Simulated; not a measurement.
# Pr2S6Yb2, r2SCAN: a self-consistent calculation at fixed positions

Program: an electronic-structure code (development build), plane waves with its own PAW datasets. The cell is a known structure type with other elements put in, at an estimated volume. It was generated, and needn't be a real material.

## Input

Lengths are in Å, energies in eV and positions fractional. Keys for the starting density, mixing and convergence are left out.

```yaml
crystal:
  lattice:
    - [3.852068, 0.0, 0.0]
    - [1.926034, -6.313596, 0.0]
    - [0.0, 0.0, -9.547861]
  atoms:
    - { symbol: Pr, position: [0.7494, 0.5012, 0.75] }
    - { symbol: Pr, position: [0.2506, 0.4988, 0.25] }
    - { symbol: S, position: [0.35482, 0.29036, 0.93481] }
    - { symbol: S, position: [0.64518, 0.70964, 0.43481] }
    - { symbol: S, position: [0.64518, 0.70964, 0.06519] }
    - { symbol: S, position: [0.35482, 0.29036, 0.56519] }
    - { symbol: S, position: [0.09061, 0.81878, 0.75] }
    - { symbol: S, position: [0.90939, 0.18122, 0.25] }
    - { symbol: Yb, position: [0.0, 0.0, 0.0] }
    - { symbol: Yb, position: [0.0, 0.0, 0.5] }
kpoints:
  mp_grid: { grid: [5, 3, 2], shift: [0.0, 0.5, 0.5] }
magnetization:
  spin_polarized: false
scf:
  occupations: { method: fermi_dirac }
  lower_state_search: standard
hamiltonian:
  pseudopotentials: { kind: paw }
  xc: r2scan
basis:
  ecutwfc: 500
```

## Result

- Free energy: -46963.7777 eV per cell, -4696.3778 eV per atom (its zero depends on the PAW datasets)
- Energy extrapolated to zero smearing: -46963.3374 eV per cell
- Valence electrons: 110
- k-points at the start of the run: 8
- Spin: not polarised

Electrons near each atom are the smooth valence density's integral over a sphere (radii in Å: Pr 1.40, S 1.32, Yb 1.40). The spheres may overlap, only waves up to 11 Å⁻¹ are summed, and the values aren't ionic charges.

| Atom | Electrons |
|---|---|
| Pr 1 | 10.28 |
| Pr 2 | 10.28 |
| S 3 | 5.38 |
| S 4 | 5.38 |
| S 5 | 5.38 |
| S 6 | 5.38 |
| S 7 | 5.47 |
| S 8 | 5.47 |
| Yb 9 | 22.05 |
| Yb 10 | 22.05 |

Long-wave Fourier components of the smooth valence density, as its integral over the cell times exp(-iG·r), in electrons:

| h k l | d, Å | Re | Im |
|---|---|---|---|
| 0 1 0 | 6.314 | 21.6 | 0.00 |
| 0 1 1 | 5.266 | -1.47 | 0.00 |
| 0 1 -1 | 5.266 | 1.47 | 0.00 |
| 0 0 2 | 4.774 | 25.7 | 0.00 |
| 0 1 2 | 3.808 | 45.9 | 0.00 |
| 0 1 -2 | 3.808 | 45.9 | 0.00 |
| 1 0 0 | 3.684 | 33.5 | 0.00 |
| 1 1 0 | 3.684 | 33.5 | 0.00 |
| 1 0 1 | 3.437 | -5.31 | 0.00 |
| 1 0 -1 | 3.437 | 5.31 | 0.00 |
| 1 1 1 | 3.437 | 5.31 | 0.00 |
| 1 1 -1 | 3.437 | -5.31 | 0.00 |
| 0 2 0 | 3.157 | 31.6 | 0.00 |
| 0 2 1 | 2.997 | -5.93 | 0.00 |

This state isn't known to be the ground state.
